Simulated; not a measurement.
# KF6CuCs2, PBE +U: a self-consistent calculation at fixed positions

Program: an electronic-structure code (development build), plane waves with its own PAW datasets. The cell is a known structure type with other elements put in, then strained and with its atoms displaced. It was generated, and needn't be a real material.

## Input

Lengths are in Å, energies in eV and positions fractional. Keys for the starting density, mixing and convergence are left out.

```yaml
crystal:
  lattice:
    - [0.126859, 4.783388, 4.947913]
    - [4.955155, 0.041475, 5.033297]
    - [4.726958, 4.640575, 0.269671]
  atoms:
    - { symbol: K, position: [0.494211, 0.502949, 0.509619] }
    - { symbol: F, position: [0.776011, 0.215216, 0.239111] }
    - { symbol: F, position: [0.239511, 0.774627, 0.21325] }
    - { symbol: F, position: [0.229178, 0.753104, 0.786963] }
    - { symbol: F, position: [0.769323, 0.226113, 0.76494] }
    - { symbol: F, position: [0.236686, 0.219886, 0.77748] }
    - { symbol: F, position: [0.775042, 0.757511, 0.242788] }
    - { symbol: Cu, position: [0.998059, 0.016888, 0.984585] }
    - { symbol: Cs, position: [0.250673, 0.256764, 0.257121] }
    - { symbol: Cs, position: [0.745336, 0.750432, 0.761347] }
kpoints:
  mp_grid: { grid: [4, 3, 4], shift: [0.0, 0.5, 0.5] }
magnetization:
  spin_polarized: true
  magnetic_field: -2.71
scf:
  occupations: { method: fermi_dirac }
hamiltonian:
  pseudopotentials: { kind: paw }
  xc: pbe
  hubbard:
    projectors: all-electron-ortho-atomic
    sites: [{ species: Cu, l: d, u_eff: 1.56 }]
basis:
  ecutwfc: 420
```

## Result

- Free energy: -24359.0845 eV per cell, -2435.9085 eV per atom (its zero depends on the PAW datasets)
- Energy extrapolated to zero smearing: -24359.0609 eV per cell
- Valence electrons: 88
- k-points at the start of the run: 24
- Spin: collinear
- Total spin moment of the cell: about -2.0 μB

Electrons near each atom are the smooth valence density's integral over a sphere (radii in Å: K 1.40, F 0.96, Cu 1.40, Cs 1.40). The spheres may overlap, only waves up to 11 Å⁻¹ are summed, and the values aren't ionic charges. The spin moments are the program's own, from other spheres that don't overlap.

| Atom | Electrons | Spin moment, μB |
|---|---|---|
| K 1 | 7.89 | -0.01 |
| F 2 | 6.60 | -0.18 |
| F 3 | 6.60 | -0.19 |
| F 4 | 6.60 | -0.18 |
| F 5 | 6.62 | -0.15 |
| F 6 | 6.60 | -0.17 |
| F 7 | 6.58 | -0.20 |
| Cu 8 | 17.89 | -0.90 |
| Cs 9 | 6.68 | 0.00 |
| Cs 10 | 6.67 | 0.00 |

Eigenvalues of the Hubbard occupation matrices (spin up; spin down):

- Cu 8 3d: 0.55 0.60 0.99 1.00 1.00; 0.99 0.99 0.99 0.99 0.99

Long-wave Fourier components of the smooth valence density, as its integral over the cell times exp(-iG·r), in electrons:

| h k l | d, Å | Re | Im |
|---|---|---|---|
| 1 1 1 | 5.672 | 14.8 | 0.35 |
| 0 1 0 | 5.609 | 14.6 | -1.37 |
| 1 0 0 | 5.485 | 14.4 | -0.18 |
| 0 0 1 | 5.267 | 15.4 | 1.93 |
| 1 1 0 | 4.843 | 25.4 | -1.06 |
| 0 1 1 | 4.767 | 25.6 | 0.94 |
| 1 0 1 | 4.688 | 25.3 | -0.95 |
| 1 2 1 | 3.531 | 17.6 | -3.86 |
| 2 1 1 | 3.437 | 17.1 | 0.22 |
| 1 -1 0 | 3.382 | 16.9 | 2.67 |
| 1 1 2 | 3.304 | 16.6 | -1.36 |
| 0 1 -1 | 3.303 | 16.4 | -1.16 |
| 1 0 -1 | 3.278 | 16.4 | -2.35 |
| 2 2 1 | 2.996 | 6.32 | -1.06 |

This state isn't known to be the ground state.
